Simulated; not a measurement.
# Dy2Cl4, PBE: a self-consistent calculation at fixed positions

Program: an electronic-structure code (development build), plane waves with its own PAW datasets. The cell is a known structure type with other elements put in, at an estimated volume. It was generated, and needn't be a real material.

## Input

Lengths are in Å, energies in eV and positions fractional. Keys for the starting density, mixing and convergence are left out.

```yaml
crystal:
  lattice:
    - [3.35686627, 3.35686627, 0.0]
    - [-3.35686627, 3.35686627, 0.0]
    - [0.0, 0.0, 6.71373254]
  atoms:
    - { symbol: Dy, position: [0.0, 0.0, 0.0], spin: 5.0 }
    - { symbol: Dy, position: [0.5, 0.5, 0.5], spin: 5.0 }
    - { symbol: Cl, position: [0.5, 0.0, 0.25] }
    - { symbol: Cl, position: [0.0, 0.5, 0.75] }
    - { symbol: Cl, position: [0.5, 0.0, 0.75] }
    - { symbol: Cl, position: [0.0, 0.5, 0.25] }
kpoints:
  mp_grid: { grid: [4, 4, 3], shift: [0.0, 0.0, 0.5] }
magnetization:
  spin_polarized: true
scf:
  occupations: { method: fermi_dirac, width: 0.0119 }
hamiltonian:
  pseudopotentials: { kind: paw }
  xc: pbe
basis:
  ecutwfc: 420
```

## Result

- Free energy: -25541.5586 eV per cell, -4256.9264 eV per atom (its zero depends on the PAW datasets)
- Energy extrapolated to zero smearing: -25541.5558 eV per cell
- Valence electrons: 68
- k-points at the start of the run: 26 (the crystal's symmetry wasn't imposed)
- Spin: collinear
- Total spin moment of the cell: about 8.2 μB

Electrons near each atom are the smooth valence density's integral over a sphere (radii in Å: Dy 1.40, Cl 1.28). The spheres may overlap, only waves up to 11 Å⁻¹ are summed, and the values aren't ionic charges. The spin moments are the program's own, from other spheres that don't overlap.

| Atom | Electrons | Spin moment, μB |
|---|---|---|
| Dy 1 | 17.85 | 4.10 |
| Dy 2 | 17.85 | 4.10 |
| Cl 3 | 6.29 | -0.01 |
| Cl 4 | 6.29 | -0.01 |
| Cl 5 | 6.29 | -0.01 |
| Cl 6 | 6.29 | -0.01 |

Long-wave Fourier components of the smooth valence density, as the integral over the cell of the density times exp(-iG·r), in electrons:

| h k l | d, Å | Re | Im |
|---|---|---|---|
| 0 1 1 | 3.876 | 29.6 | 0.00 |
| 0 1 -1 | 3.876 | 29.6 | 0.00 |
| 1 0 1 | 3.876 | 29.6 | 0.00 |
| 1 0 -1 | 3.876 | 29.6 | 0.00 |
| 0 0 2 | 3.357 | 11.0 | 0.00 |
| 1 1 0 | 3.357 | 11.0 | 0.00 |
| 1 -1 0 | 3.357 | 11.0 | 0.00 |
| 0 2 0 | 2.374 | 30.4 | 0.00 |
| 1 1 2 | 2.374 | 30.4 | 0.00 |
| 1 1 -2 | 2.374 | 30.4 | 0.00 |
| 1 -1 2 | 2.374 | 30.4 | 0.00 |
| 1 -1 -2 | 2.374 | 30.4 | 0.00 |
| 2 0 0 | 2.374 | 30.4 | 0.00 |
| 0 1 3 | 2.024 | 17.8 | 0.00 |

This state isn't known to be the ground state. An open f shell has many self-consistent states, and a run often ends in a higher one.
